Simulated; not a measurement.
# BPrPd3, PBE: a self-consistent calculation at fixed positions

Program: an electronic-structure code (development build), plane waves with its own PAW datasets. The cell matches entry 1511296 of the Crystallography Open Database, at 0.981 times its volume per atom.

## Input

Lengths are in Å, energies in eV and positions fractional. Keys for the starting density, mixing and convergence are left out.

```yaml
crystal:
  lattice:
    - [4.167717, 0.0, 0.0]
    - [0.0, 4.167717, 0.0]
    - [0.0, 0.0, 4.167717]
  atoms:
    - { symbol: B, position: [0.5, 0.5, 0.5] }
    - { symbol: Pr, position: [0.0, 0.0, 0.0] }
    - { symbol: Pd, position: [0.0, 0.5, 0.5] }
    - { symbol: Pd, position: [0.5, 0.0, 0.5] }
    - { symbol: Pd, position: [0.5, 0.5, 0.0] }
kpoints:
  mp_grid: { grid: [4, 4, 4], shift: [0.5, 0.5, 0.5] }
magnetization:
  spin_polarized: false
scf:
  occupations: { method: fermi_dirac }
  lower_state_search: "off"
hamiltonian:
  pseudopotentials: { kind: paw }
  xc: pbe
basis:
  ecutwfc: 420
```

## Result

- Free energy: -28010.3438 eV per cell, -5602.0688 eV per atom (its zero depends on the PAW datasets)
- Energy extrapolated to zero smearing: -28010.0978 eV per cell
- Valence electrons: 70
- k-points at the start of the run: 4
- Spin: not polarised

Electrons near each atom are the smooth valence density's integral over a sphere (radii in Å: B 1.15, Pr 1.40, Pd 1.40). The spheres may overlap, only waves up to 11 Å⁻¹ are summed, and the values aren't ionic charges.

| Atom | Electrons |
|---|---|
| B 1 | 3.41 |
| Pr 2 | 10.60 |
| Pd 3 | 17.69 |
| Pd 4 | 17.69 |
| Pd 5 | 17.69 |

Long-wave Fourier components of the smooth valence density, as its integral over the cell times exp(-iG·r), in electrons:

| h k l | d, Å | Re | Im |
|---|---|---|---|
| 0 0 1 | 4.168 | -8.10 | 0.00 |
| 0 1 0 | 4.168 | -8.10 | 0.00 |
| 1 0 0 | 4.168 | -8.10 | 0.00 |
| 0 1 1 | 2.947 | -4.71 | 0.00 |
| 0 1 -1 | 2.947 | -4.71 | 0.00 |
| 1 0 1 | 2.947 | -4.71 | 0.00 |
| 1 0 -1 | 2.947 | -4.71 | 0.00 |
| 1 1 0 | 2.947 | -4.71 | 0.00 |
| 1 -1 0 | 2.947 | -4.71 | 0.00 |
| 1 1 1 | 2.406 | 31.2 | 0.00 |
| 1 1 -1 | 2.406 | 31.2 | 0.00 |
| 1 -1 1 | 2.406 | 31.2 | 0.00 |
| 1 -1 -1 | 2.406 | 31.2 | 0.00 |
| 0 0 2 | 2.084 | 26.7 | 0.00 |

This state isn't known to be the ground state.
